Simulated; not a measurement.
# S2CrHo, B3LYP: a self-consistent calculation at fixed positions

Program: an electronic-structure code (development build), plane waves with its own PAW datasets. The cell is a known structure type with other elements put in, at an estimated volume. It was generated, and needn't be a real material.

## Input

Lengths are in Å, energies in eV and positions fractional. Keys for the starting density, mixing and convergence are left out.

```yaml
crystal:
  lattice:
    - [1.918863, 3.323565, 0.0]
    - [-1.918863, 3.323565, 0.0]
    - [0.0, 0.0, 6.268569]
  atoms:
    - { symbol: S, position: [0.3333, 0.3334, 0.776] }
    - { symbol: S, position: [0.6667, 0.6666, 0.2542] }
    - { symbol: Cr, position: [0.3333, 0.3334, 0.4126], spin: 3.0 }
    - { symbol: Ho, position: [0.0, 0.0, 0.0], spin: 4.0 }
kpoints:
  mp_grid: { grid: [3, 3, 2], shift: [0, 0, 0] }
magnetization:
  spin_polarized: true
scf:
  occupations: { method: fermi_dirac }
  lower_state_search: full
hamiltonian:
  pseudopotentials: { kind: paw }
  xc: b3lyp
basis:
  ecutwfc: 420
```

## Result

The hybrid ran on the mesh above. Its free energy and density were then corrected to a 5×5×3 mesh, by adding the change that a BLYP run showed between the two meshes.

- Free energy: -16534.5008 eV per cell, -4133.6252 eV per atom (its zero depends on the PAW datasets)
- Valence electrons: 47
- Spin: collinear
- Total spin moment of the cell: about -1.2 μB

Electrons near each atom are the smooth valence density's integral over a sphere (radii in Å: S 1.32, Cr 1.40, Ho 1.40). The spheres may overlap, only waves up to 11 Å⁻¹ are summed, and the values aren't ionic charges. The spin moments are the program's own, from other spheres that don't overlap.

| Atom | Electrons | Spin moment, μB |
|---|---|---|
| S 1 | 5.64 | -0.03 |
| S 2 | 5.66 | -0.05 |
| Cr 3 | 13.37 | -3.60 |
| Ho 4 | 18.90 | 3.83 |

Long-wave Fourier components of the smooth valence density, as its integral over the cell times exp(-iG·r), in electrons:

| h k l | d, Å | Re | Im |
|---|---|---|---|
| 0 0 1 | 6.269 | 8.40 | -6.55 |
| 0 1 0 | 3.324 | 6.08 | -8.73 |
| 1 0 0 | 3.324 | 6.09 | -8.72 |
| 1 1 0 | 3.324 | 6.09 | 8.72 |
| 0 0 2 | 3.134 | 12.6 | 9.75 |
| 0 1 1 | 2.936 | 17.3 | 8.92 |
| 0 1 -1 | 2.936 | 16.8 | 4.03 |
| 1 0 1 | 2.936 | 17.3 | 8.92 |
| 1 0 -1 | 2.936 | 16.8 | 4.03 |
| 1 1 1 | 2.936 | 16.8 | -4.03 |
| 1 1 -1 | 2.936 | 17.3 | -8.92 |
| 0 1 2 | 2.280 | 16.7 | -6.84 |
| 0 1 -2 | 2.280 | 3.95 | 0.61 |
| 1 0 2 | 2.280 | 16.8 | -6.84 |

This state isn't known to be the ground state. A hybrid can settle in a wrong state on a partly filled d or f shell, so these values are doubtful.
